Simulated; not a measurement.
# CsP3Zn4, PBE: a self-consistent calculation at fixed positions

Program: an electronic-structure code (development build), plane waves with its own PAW datasets. The cell is strained, with displaced atoms. It was generated, and needn't be a real material.

## Input

Lengths are in Å, energies in eV and positions fractional. Keys for the starting density, mixing and convergence are left out.

```yaml
crystal:
  lattice:
    - [3.957769, -0.046305, -0.002808]
    - [-0.046305, 4.079831, 0.097248]
    - [-0.007103, 0.245961, 10.331285]
  atoms:
    - { symbol: Cs, position: [0.969987, 0.01786, 0.498056] }
    - { symbol: P, position: [0.505012, 0.517714, 0.289327] }
    - { symbol: P, position: [0.560801, 0.495757, 0.714755] }
    - { symbol: P, position: [0.991474, 0.053275, 0.982442] }
    - { symbol: Zn, position: [0.964678, 0.486933, 0.15062] }
    - { symbol: Zn, position: [0.585465, 0.970009, 0.159526] }
    - { symbol: Zn, position: [0.936396, 0.574376, 0.834532] }
    - { symbol: Zn, position: [0.480685, 0.991775, 0.846174] }
kpoints:
  mp_grid: { grid: [5, 5, 2], shift: [0.0, 0.0, 0.0] }
magnetization:
  spin_polarized: false
scf:
  occupations: { method: fermi_dirac }
  lower_state_search: "off"
hamiltonian:
  pseudopotentials: { kind: paw }
  xc: pbe
basis:
  ecutwfc: 420
```

## Result

- Free energy: -21214.6131 eV per cell, -2651.8266 eV per atom (its zero depends on the PAW datasets)
- Energy extrapolated to zero smearing: -21214.6093 eV per cell
- Valence electrons: 72
- k-points at the start of the run: 26
- Spin: not polarised

Electrons near each atom are the smooth valence density's integral over a sphere (radii in Å: Cs 1.40, P 1.39, Zn 1.40). The spheres may overlap, only waves up to 11 Å⁻¹ are summed, and the values aren't ionic charges.

| Atom | Electrons |
|---|---|
| Cs 1 | 6.71 |
| P 2 | 4.58 |
| P 3 | 4.87 |
| P 4 | 4.67 |
| Zn 5 | 11.39 |
| Zn 6 | 11.43 |
| Zn 7 | 11.76 |
| Zn 8 | 11.47 |

Long-wave Fourier components of the smooth valence density, as its integral over the cell times exp(-iG·r), in electrons:

| h k l | d, Å | Re | Im |
|---|---|---|---|
| 0 0 1 | 10.322 | 19.7 | 0.82 |
| 0 0 2 | 5.161 | -13.5 | 0.59 |
| 0 1 0 | 4.075 | 2.37 | 4.64 |
| 1 0 0 | 3.957 | 2.16 | 11.8 |
| 0 1 1 | 3.854 | -2.69 | 2.95 |
| 0 1 -1 | 3.731 | 2.79 | 1.96 |
| 1 0 -1 | 3.696 | -2.88 | 4.55 |
| 1 0 1 | 3.694 | 2.27 | 3.57 |
| 0 0 3 | 3.441 | -33.8 | -1.02 |
| 0 1 2 | 3.275 | 6.24 | -1.50 |
| 1 0 -2 | 3.141 | 4.13 | -1.79 |
| 1 0 2 | 3.139 | 12.2 | -5.76 |
| 0 1 -2 | 3.127 | 11.4 | -5.89 |
| 1 -1 0 | 2.872 | -20.4 | -1.64 |

This state isn't known to be the ground state.
